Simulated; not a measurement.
# Fe2K2S4, PBE with spin-orbit coupling: a self-consistent calculation at fixed positions

Program: an electronic-structure code (development build), plane waves with its own PAW datasets. The cell matches entry 1008340 of the Crystallography Open Database, at 1.048 times its volume per atom.

## Input

Lengths are in Å, energies in eV and positions fractional. Keys for the starting density, mixing and convergence are left out.

```yaml
crystal:
  lattice:
    - [3.569074, 5.688274, 0.0]
    - [3.569074, -5.688274, 0.0]
    - [2.164601, 0.0, -5.026147]
  atoms:
    - { symbol: Fe, position: [0.999, 0.001, 0.75], spin: 4, spin_axis: [0.39555, 0.0, -0.91845] }
    - { symbol: Fe, position: [0.001, 0.999, 0.25], spin: -4, spin_axis: [0.39555, 0.0, -0.91845] }
    - { symbol: K, position: [0.35, 0.65, 0.75] }
    - { symbol: K, position: [0.65, 0.35, 0.25] }
    - { symbol: S, position: [0.313, 0.083, 0.878] }
    - { symbol: S, position: [0.917, 0.687, 0.622] }
    - { symbol: S, position: [0.687, 0.917, 0.122] }
    - { symbol: S, position: [0.083, 0.313, 0.378] }
kpoints:
  mp_grid: { grid: [3, 3, 4], shift: [0.0, 0.0, 0.5] }
magnetization:
  noncollinear: true
  spin_orbit: true
scf:
  occupations: { method: fermi_dirac }
hamiltonian:
  pseudopotentials: { kind: paw_fr }
  xc: pbe
basis:
  ecutwfc: 420
```

## Result

- Free energy: -15651.7636 eV per cell, -1956.4704 eV per atom (its zero depends on the PAW datasets)
- Energy extrapolated to zero smearing: -15651.7569 eV per cell
- Valence electrons: 74
- k-points at the start of the run: 24
- Spin: spinor wavefunctions
- Total spin moment of the cell: about (0.0, 0.0, 0.0) μB

Electrons near each atom are the smooth valence density's integral over a sphere (radii in Å: Fe 1.40, K 1.40, S 1.32). The spheres may overlap, only waves up to 11 Å⁻¹ are summed, and the values aren't ionic charges. The spin moments are the program's own, under a smooth weight round each atom that overlaps its neighbours', so an atom can show some of a neighbour's spin and they needn't add up to the total.

| Atom | Electrons | Spin moment (x, y, z), μB |
|---|---|---|
| Fe 1 | 15.68 | 1.15, 0.00, -2.66 |
| Fe 2 | 15.68 | -1.15, 0.00, 2.66 |
| K 3 | 7.82 | 0.00, 0.00, 0.00 |
| K 4 | 7.82 | 0.00, 0.00, 0.00 |
| S 5 | 5.32 | 0.02, 0.00, -0.04 |
| S 6 | 5.32 | 0.02, 0.00, -0.04 |
| S 7 | 5.32 | -0.02, 0.00, 0.04 |
| S 8 | 5.32 | -0.02, 0.00, 0.04 |

Long-wave Fourier components of the smooth valence density, as its integral over the cell times exp(-iG·r), in electrons:

| h k l | d, Å | Re | Im |
|---|---|---|---|
| 1 -1 0 | 5.688 | 26.5 | 0.00 |
| 0 1 0 | 5.680 | 24.6 | 0.00 |
| 1 0 0 | 5.680 | 24.6 | 0.00 |
| 0 1 1 | 4.634 | -5.40 | 0.00 |
| 1 0 1 | 4.634 | 5.40 | 0.00 |
| 1 -1 1 | 3.767 | -1.71 | 0.00 |
| 1 -1 -1 | 3.767 | 1.71 | 0.00 |
| 1 -2 0 | 3.283 | 31.7 | 0.00 |
| 2 -1 0 | 3.283 | 31.7 | 0.00 |
| 1 1 0 | 3.278 | 25.1 | 0.00 |
| 0 1 -1 | 3.252 | 15.8 | 0.00 |
| 1 0 -1 | 3.252 | -15.8 | 0.00 |
| 1 -2 -1 | 3.038 | 1.31 | 0.00 |
| 2 -1 1 | 3.038 | -1.31 | 0.00 |

This state isn't known to be the ground state.
